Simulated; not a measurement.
# Si4Cu4Lu4, a composed functional: a self-consistent calculation at fixed positions

Program: an electronic-structure code (development build), plane waves with its own PAW datasets. The cell is disordered. It was generated, and needn't be a real material.

## Input

Lengths are in Å, energies in eV and positions fractional. Keys for the starting density, mixing and convergence are left out.

```yaml
crystal:
  lattice:
    - [6.367712, 0.872254, -0.601467]
    - [-2.537311, 5.428651, 1.390172]
    - [-1.354957, 0.383695, 6.375867]
  atoms:
    - { symbol: Si, position: [0.836369, 0.028277, 0.13539] }
    - { symbol: Si, position: [0.66922, 0.921837, 0.690005] }
    - { symbol: Si, position: [0.568798, 0.891278, 0.339889] }
    - { symbol: Si, position: [0.673584, 0.551079, 0.922403] }
    - { symbol: Cu, position: [0.882845, 0.706378, 0.625577] }
    - { symbol: Cu, position: [0.589533, 0.206227, 0.805964] }
    - { symbol: Cu, position: [0.486646, 0.771495, 0.011732] }
    - { symbol: Cu, position: [0.004574, 0.150143, 0.563694] }
    - { symbol: Lu, position: [0.226135, 0.095801, 0.016327] }
    - { symbol: Lu, position: [0.609112, 0.340722, 0.348187] }
    - { symbol: Lu, position: [0.085189, 0.50597, 0.158055] }
    - { symbol: Lu, position: [0.280628, 0.594126, 0.633243] }
kpoints:
  mp_grid: { grid: [3, 3, 3], shift: [0.0, 0.0, 0.5] }
magnetization:
  spin_polarized: false
scf:
  occupations: { method: fermi_dirac }
  lower_state_search: "off"
hamiltonian:
  pseudopotentials: { kind: paw }
  xc: { exchange: r2scan, correlation: pbesol }
basis:
  ecutwfc: 500
```

## Result

- Free energy: -88129.1451 eV per cell, -7344.0954 eV per atom (its zero depends on the PAW datasets)
- Energy extrapolated to zero smearing: -88129.0375 eV per cell
- Valence electrons: 192
- k-points at the start of the run: 14
- Spin: not polarised

Electrons near each atom are the smooth valence density's integral over a sphere (radii in Å: Si 1.40, Cu 1.40, Lu 1.40). The spheres may overlap, only waves up to 11 Å⁻¹ are summed, and the values aren't ionic charges.

| Atom | Electrons |
|---|---|
| Si 1 | 3.48 |
| Si 2 | 3.99 |
| Si 3 | 3.88 |
| Si 4 | 3.85 |
| Cu 5 | 18.62 |
| Cu 6 | 18.79 |
| Cu 7 | 18.97 |
| Cu 8 | 18.60 |
| Lu 9 | 22.90 |
| Lu 10 | 22.95 |
| Lu 11 | 22.92 |
| Lu 12 | 22.94 |

Long-wave Fourier components of the smooth valence density, as the integral over the cell of the density times exp(-iG·r), in electrons:

| h k l | d, Å | Re | Im |
|---|---|---|---|
| 1 0 0 | 6.016 | -4.75 | -13.0 |
| 0 0 1 | 5.974 | 3.38 | 11.5 |
| 0 1 0 | 5.590 | -16.6 | -11.3 |
| 0 1 1 | 4.861 | 5.68 | 16.8 |
| 1 0 -1 | 4.738 | -17.7 | -21.6 |
| 1 -1 -1 | 4.705 | -4.03 | -10.6 |
| 1 -1 0 | 4.665 | -11.5 | 1.81 |
| 1 0 1 | 3.871 | -21.5 | -25.2 |
| 1 1 0 | 3.693 | 4.65 | 7.21 |
| 0 1 -1 | 3.587 | 29.9 | -10.7 |
| 1 1 1 | 3.249 | -44.0 | -20.6 |
| 1 -1 -2 | 3.156 | -11.6 | 20.0 |
| 1 -1 1 | 3.119 | -13.6 | 6.43 |
| 2 -1 -1 | 3.112 | -57.3 | -69.6 |

This state isn't known to be the ground state.
